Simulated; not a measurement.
# Ga2Sr2Cu4Pd4P4, PBE: a self-consistent calculation at fixed positions

Program: an electronic-structure code (development build), plane waves with its own PAW datasets. The cell is a stack of two films. It was generated, and needn't be a real material.

## Input

Lengths are in Å, energies in eV and positions fractional. Keys for the starting density, mixing and convergence are left out.

```yaml
crystal:
  lattice:
    - [3.984524, 0.131233, -0.052257]
    - [1.878608, -3.40541, -0.020431]
    - [-0.279829, -0.035228, 21.96846]
  atoms:
    - { symbol: Ga, position: [0.897462, 0.370335, 0.089224] }
    - { symbol: Ga, position: [0.633183, 0.058874, 0.36609] }
    - { symbol: Sr, position: [0.246802, 0.684462, 0.222113] }
    - { symbol: Sr, position: [0.919964, 0.384339, 0.508593] }
    - { symbol: Cu, position: [0.583928, 0.025298, 0.102051] }
    - { symbol: Cu, position: [0.263089, 0.714598, 0.390258] }
    - { symbol: Cu, position: [0.261469, 0.702483, 0.057379] }
    - { symbol: Cu, position: [0.935652, 0.346594, 0.347046] }
    - { symbol: Pd, position: [0.587757, 0.509265, 0.757126] }
    - { symbol: Pd, position: [0.57169, 0.548008, 0.964469] }
    - { symbol: Pd, position: [0.555457, 0.559433, 0.643976] }
    - { symbol: Pd, position: [0.560779, 0.536295, 0.85363] }
    - { symbol: P, position: [0.855716, 0.933393, 0.593454] }
    - { symbol: P, position: [0.854605, 0.906396, 0.798613] }
    - { symbol: P, position: [0.210688, 0.197569, 0.697647] }
    - { symbol: P, position: [0.257504, 0.210462, 0.899536] }
kpoints:
  mp_grid: { grid: [5, 5, 1], shift: [0.0, 0.0, 0.0] }
magnetization:
  spin_polarized: false
scf:
  occupations: { method: fermi_dirac }
  lower_state_search: "off"
hamiltonian:
  pseudopotentials: { kind: paw }
  xc: pbe
basis:
  ecutwfc: 420
```

## Result

- Free energy: -72067.2104 eV per cell, -4504.2007 eV per atom (its zero depends on the PAW datasets)
- Energy extrapolated to zero smearing: -72067.0831 eV per cell
- Valence electrons: 214
- k-points at the start of the run: 13
- Spin: not polarised

Electrons near each atom are the smooth valence density's integral over a sphere (radii in Å: Ga 1.40, Sr 1.40, Cu 1.40, Pd 1.40, P 1.39). The spheres may overlap, only waves up to 11 Å⁻¹ are summed, and the values aren't ionic charges.

| Atom | Electrons |
|---|---|
| Ga 1 | 12.42 |
| Ga 2 | 12.64 |
| Sr 3 | 7.99 |
| Sr 4 | 8.13 |
| Cu 5 | 18.85 |
| Cu 6 | 18.79 |
| Cu 7 | 18.85 |
| Cu 8 | 18.97 |
| Pd 9 | 18.03 |
| Pd 10 | 17.27 |
| Pd 11 | 17.44 |
| Pd 12 | 18.00 |
| P 13 | 4.53 |
| P 14 | 4.65 |
| P 15 | 4.34 |
| P 16 | 4.37 |

Long-wave Fourier components of the smooth valence density, as its integral over the cell times exp(-iG·r), in electrons:

| h k l | d, Å | Re | Im |
|---|---|---|---|
| 0 0 1 | 21.963 | 19.4 | -6.13 |
| 0 0 2 | 10.981 | 6.42 | 11.5 |
| 0 0 3 | 7.321 | 34.5 | -53.5 |
| 0 0 4 | 5.491 | -52.6 | -31.6 |
| 0 0 5 | 4.393 | -1.60 | 9.19 |
| 0 0 6 | 3.660 | -13.8 | -20.8 |
| 1 0 0 | 3.551 | -39.0 | 14.5 |
| 1 0 -1 | 3.519 | -8.35 | 32.2 |
| 1 0 1 | 3.493 | -42.6 | -31.1 |
| 0 1 0 | 3.465 | -49.5 | 15.4 |
| 0 1 1 | 3.424 | -10.6 | -20.9 |
| 0 1 -1 | 3.422 | -1.65 | 39.6 |
| 1 0 -2 | 3.403 | 3.02 | -13.6 |
| 1 1 0 | 3.356 | 49.8 | -31.6 |

This state isn't known to be the ground state.
